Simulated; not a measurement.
# Zn4As6I2, PBE: a self-consistent calculation at fixed positions

Program: an electronic-structure code (development build), plane waves with its own PAW datasets. The cell is a known structure type with other elements put in, then strained and with its atoms displaced. It was generated, and needn't be a real material.

## Input

Lengths are in Å, energies in eV and positions fractional. Keys for the starting density, mixing and convergence are left out.

```yaml
crystal:
  lattice:
    - [4.141803, 4.677371, 0.041021]
    - [4.12721, -4.66454, -0.062899]
    - [1.460778, -0.082415, -7.588967]
  atoms:
    - { symbol: Zn, position: [0.403392, 0.106599, 0.712576] }
    - { symbol: Zn, position: [0.8894, 0.628538, 0.788643] }
    - { symbol: Zn, position: [0.607253, 0.908075, 0.284502] }
    - { symbol: Zn, position: [0.113351, 0.39034, 0.210543] }
    - { symbol: As, position: [0.163317, 0.068065, 0.045476] }
    - { symbol: As, position: [0.930807, 0.825546, 0.484795] }
    - { symbol: As, position: [0.831581, 0.916913, 0.983008] }
    - { symbol: As, position: [0.066482, 0.156661, 0.517863] }
    - { symbol: As, position: [0.788549, 0.201487, 0.759641] }
    - { symbol: As, position: [0.20224, 0.781668, 0.250932] }
    - { symbol: I, position: [0.366425, 0.637524, 0.75611] }
    - { symbol: I, position: [0.617671, 0.395537, 0.239081] }
kpoints:
  mp_grid: { grid: [3, 3, 3], shift: [0.0, 0.5, 0.5] }
magnetization:
  spin_polarized: false
scf:
  occupations: { method: fermi_dirac }
  lower_state_search: "off"
hamiltonian:
  pseudopotentials: { kind: paw }
  xc: pbe
basis:
  ecutwfc: 420
```

## Result

- Free energy: -57439.9653 eV per cell, -4786.6638 eV per atom (its zero depends on the PAW datasets)
- Energy extrapolated to zero smearing: -57439.9631 eV per cell
- Valence electrons: 172
- k-points at the start of the run: 14
- Spin: not polarised

Electrons near each atom are the smooth valence density's integral over a sphere (radii in Å: Zn 1.40, As 1.40, I 1.40). The spheres may overlap, only waves up to 11 Å⁻¹ are summed, and the values aren't ionic charges.

| Atom | Electrons |
|---|---|
| Zn 1 | 11.04 |
| Zn 2 | 11.12 |
| Zn 3 | 11.03 |
| Zn 4 | 11.12 |
| As 5 | 14.30 |
| As 6 | 14.32 |
| As 7 | 14.28 |
| As 8 | 14.26 |
| As 9 | 14.13 |
| As 10 | 14.25 |
| I 11 | 15.07 |
| I 12 | 15.08 |

Long-wave Fourier components of the smooth valence density, as its integral over the cell times exp(-iG·r), in electrons:

| h k l | d, Å | Re | Im |
|---|---|---|---|
| 0 0 1 | 7.584 | 2.33 | -2.22 |
| 1 0 0 | 6.148 | 23.4 | 0.03 |
| 0 1 0 | 6.104 | 24.4 | 4.56 |
| 0 1 1 | 5.173 | 4.91 | 1.63 |
| 1 0 1 | 5.114 | -12.9 | 0.38 |
| 1 -1 0 | 4.670 | 11.9 | -1.21 |
| 1 0 -1 | 4.497 | 5.09 | 2.27 |
| 0 1 -1 | 4.424 | -2.95 | -1.54 |
| 1 1 0 | 4.058 | 13.8 | 3.62 |
| 1 -1 -1 | 4.017 | 4.34 | 4.55 |
| 1 -1 1 | 3.938 | -3.10 | -3.01 |
| 1 1 1 | 3.903 | -2.50 | 0.14 |
| 0 0 2 | 3.792 | -36.9 | -3.72 |
| 0 1 2 | 3.478 | 19.4 | -2.44 |

This state isn't known to be the ground state.
